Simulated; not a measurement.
# ScB2, r2SCAN: a self-consistent calculation at fixed positions

Program: an electronic-structure code (development build), plane waves with its own PAW datasets. The cell is strained, with displaced atoms. It was generated, and needn't be a real material.

## Input

Lengths are in Å, energies in eV and positions fractional. Keys for the starting density, mixing and convergence are left out.

```yaml
crystal:
  lattice:
    - [1.572575, 2.766739, -0.007578]
    - [-1.605345, 2.785658, 0.008587]
    - [-0.018064, 0.000651, 3.561819]
  atoms:
    - { symbol: Sc, position: [0.010947, 0.984685, 0.008068] }
    - { symbol: B, position: [0.408625, 0.324104, 0.538647] }
    - { symbol: B, position: [0.693205, 0.671871, 0.491637] }
kpoints:
  mp_grid: { grid: [7, 6, 5], shift: [0.5, 0.5, 0.5] }
magnetization:
  spin_polarized: false
scf:
  occupations: { method: fermi_dirac, width: 0.0204 }
  lower_state_search: "off"
hamiltonian:
  pseudopotentials: { kind: paw }
  xc: r2scan
basis:
  ecutwfc: 500
```

## Result

- Free energy: -2456.0729 eV per cell, -818.6910 eV per atom (its zero depends on the PAW datasets)
- Energy extrapolated to zero smearing: -2456.0721 eV per cell
- Valence electrons: 17
- k-points at the start of the run: 105
- Spin: not polarised

Electrons near each atom are the smooth valence density's integral over a sphere (radii in Å: Sc 1.40, B 1.15). The spheres may overlap, only waves up to 11 Å⁻¹ are summed, and the values aren't ionic charges.

| Atom | Electrons |
|---|---|
| Sc 1 | 9.83 |
| B 2 | 3.12 |
| B 3 | 3.10 |

Long-wave Fourier components of the smooth valence density, as its integral over the cell times exp(-iG·r), in electrons:

| h k l | d, Å | Re | Im |
|---|---|---|---|
| 0 0 1 | 3.562 | 3.77 | -0.03 |
| 1 1 0 | 2.776 | 4.92 | 0.49 |
| 0 1 0 | 2.772 | 4.69 | 0.55 |
| 1 0 0 | 2.744 | 4.33 | 0.10 |
| 0 1 1 | 2.197 | 5.44 | 0.14 |
| 1 1 1 | 2.190 | 4.89 | -0.26 |
| 1 1 -1 | 2.189 | 5.30 | 0.18 |
| 1 0 -1 | 2.183 | 5.26 | -0.25 |
| 0 1 -1 | 2.178 | 4.91 | 0.71 |
| 1 0 1 | 2.165 | 5.43 | -0.97 |
| 0 0 2 | 1.781 | 3.80 | -0.44 |
| 1 2 0 | 1.607 | 2.87 | 0.30 |
| 2 1 0 | 1.591 | 2.81 | -0.20 |
| 1 -1 0 | 1.589 | 2.81 | -0.50 |

This state isn't known to be the ground state.
